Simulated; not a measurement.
# LuS2Tl, r2SCAN: a self-consistent calculation at fixed positions

Program: an electronic-structure code (development build), plane waves with its own PAW datasets. The cell is a known structure type with other elements put in, at an estimated volume. It was generated, and needn't be a real material.

## Input

Lengths are in Å, energies in eV and positions fractional. Keys for the starting density, mixing and convergence are left out.

```yaml
crystal:
  lattice:
    - [1.884818, 3.264593, 0.0]
    - [-1.884818, 3.264593, 0.0]
    - [0.0, -2.176395, 7.190426]
  atoms:
    - { symbol: Lu, position: [0.5, 0.5, 0.5] }
    - { symbol: S, position: [0.2303, 0.2303, 0.6909] }
    - { symbol: S, position: [0.7697, 0.7697, 0.3091] }
    - { symbol: Tl, position: [0.0, 0.0, 0.0] }
kpoints:
  mp_grid: { grid: [6, 6, 3], shift: [0.0, 0.0, 0.5] }
magnetization:
  spin_polarized: false
scf:
  occupations: { method: fermi_dirac }
  lower_state_search: "off"
hamiltonian:
  pseudopotentials: { kind: paw }
  xc: r2scan
basis:
  ecutwfc: 500
```

## Result

- Free energy: -28020.2898 eV per cell, -7005.0724 eV per atom (its zero depends on the PAW datasets)
- Energy extrapolated to zero smearing: -28020.2897 eV per cell
- Valence electrons: 50
- k-points at the start of the run: 34
- Spin: not polarised

Electrons near each atom are the smooth valence density's integral over a sphere (radii in Å: Lu 1.40, S 1.32, Tl 1.40). The spheres may overlap, only waves up to 11 Å⁻¹ are summed, and the values aren't ionic charges.

| Atom | Electrons |
|---|---|
| Lu 1 | 23.10 |
| S 2 | 5.54 |
| S 3 | 5.54 |
| Tl 4 | 11.20 |

Long-wave Fourier components of the smooth valence density, as its integral over the cell times exp(-iG·r), in electrons:

| h k l | d, Å | Re | Im |
|---|---|---|---|
| 0 0 1 | 7.190 | -15.4 | 0.00 |
| 0 0 2 | 3.595 | 21.9 | 0.00 |
| 0 1 0 | 3.228 | -9.64 | 0.00 |
| 1 1 -1 | 3.228 | -9.64 | 0.00 |
| 1 0 0 | 3.228 | -9.64 | 0.00 |
| 0 1 -1 | 3.125 | 19.2 | 0.00 |
| 1 1 0 | 3.125 | 19.2 | 0.00 |
| 1 0 -1 | 3.125 | 19.2 | 0.00 |
| 0 1 1 | 2.793 | 27.1 | 0.00 |
| 1 1 -2 | 2.793 | 27.1 | 0.00 |
| 1 0 1 | 2.793 | 27.1 | 0.00 |
| 0 1 -2 | 2.603 | -7.46 | 0.00 |
| 1 1 1 | 2.603 | -7.46 | 0.00 |
| 1 0 -2 | 2.603 | -7.46 | 0.00 |

This state isn't known to be the ground state.
